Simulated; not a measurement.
# NaF11Zr2Pd, a composed functional: a self-consistent calculation at fixed positions

Program: an electronic-structure code (development build), plane waves with its own PAW datasets. The cell is strained, with displaced atoms. It was generated, and needn't be a real material.

## Input

Lengths are in Å, energies in eV and positions fractional. Keys for the starting density, mixing and convergence are left out.

```yaml
crystal:
  lattice:
    - [5.742915, -2.03095, 4.858631]
    - [-0.864787, 5.633954, -0.011676]
    - [-2.091499, -1.927098, 4.800611]
  atoms:
    - { symbol: Na, position: [0.00103, 0.010768, 0.021183] }
    - { symbol: F, position: [0.338142, 0.737076, 0.268492] }
    - { symbol: F, position: [0.653935, 0.261836, 0.731292] }
    - { symbol: F, position: [0.492878, 0.506838, 0.509921] }
    - { symbol: F, position: [0.697808, 0.225257, 0.228603] }
    - { symbol: F, position: [0.33348, 0.81196, 0.766348] }
    - { symbol: Zr, position: [0.223109, 0.487743, 0.504506] }
    - { symbol: Zr, position: [0.76314, 0.500469, 0.502805] }
    - { symbol: Pd, position: [0.473438, 0.00898, 0.991886] }
    - { symbol: F, position: [0.973819, 0.323393, 0.35026] }
    - { symbol: F, position: [0.014126, 0.633851, 0.639789] }
    - { symbol: F, position: [0.317605, 0.250001, 0.19656] }
    - { symbol: F, position: [0.693247, 0.773109, 0.77822] }
    - { symbol: F, position: [0.087912, 0.235895, 0.742498] }
    - { symbol: F, position: [0.912013, 0.726556, 0.215489] }
kpoints:
  mp_grid: { grid: [3, 4, 4], shift: [0.0, 0.5, 0.5] }
magnetization:
  spin_polarized: false
scf:
  occupations: { method: fermi_dirac }
  lower_state_search: "off"
hamiltonian:
  pseudopotentials: { kind: paw }
  xc: { exchange: { pbe: 0.31, slater: 0.69 }, correlation: pbe }
basis:
  ecutwfc: 420
```

## Result

- Free energy: -25195.2702 eV per cell, -1679.6847 eV per atom (its zero depends on the PAW datasets)
- Energy extrapolated to zero smearing: -25195.1642 eV per cell
- Valence electrons: 128
- k-points at the start of the run: 24
- Spin: not polarised

Electrons near each atom are the smooth valence density's integral over a sphere (radii in Å: Na 1.40, F 0.96, Zr 1.40, Pd 1.40). The spheres may overlap, only waves up to 11 Å⁻¹ are summed, and the values aren't ionic charges.

| Atom | Electrons |
|---|---|
| Na 1 | 8.63 |
| F 2 | 6.71 |
| F 3 | 6.76 |
| F 4 | 6.75 |
| F 5 | 6.73 |
| F 6 | 6.80 |
| Zr 7 | 10.77 |
| Zr 8 | 10.91 |
| Pd 9 | 17.43 |
| F 10 | 6.78 |
| F 11 | 6.81 |
| F 12 | 6.76 |
| F 13 | 6.72 |
| F 14 | 6.71 |
| F 15 | 6.70 |

Long-wave Fourier components of the smooth valence density, as its integral over the cell times exp(-iG·r), in electrons:

| h k l | d, Å | Re | Im |
|---|---|---|---|
| 1 0 0 | 6.959 | -5.14 | -1.81 |
| 0 1 0 | 5.207 | -5.45 | -3.22 |
| 0 0 1 | 5.141 | -4.81 | 0.61 |
| 1 -1 0 | 4.945 | -15.3 | -2.19 |
| 1 0 1 | 4.814 | -12.9 | -5.60 |
| 1 -1 1 | 4.474 | -6.30 | -5.74 |
| 0 1 -1 | 4.040 | 53.9 | -1.98 |
| 1 0 -1 | 3.681 | -6.71 | 1.09 |
| 1 1 0 | 3.672 | -5.94 | -4.33 |
| 2 -1 1 | 3.537 | 1.89 | 4.40 |
| 2 0 0 | 3.479 | 7.99 | 6.18 |
| 2 -1 0 | 3.406 | 35.6 | 4.29 |
| 0 1 1 | 3.368 | 35.7 | 1.49 |
| 2 0 1 | 3.338 | 38.7 | 7.52 |

This state isn't known to be the ground state.
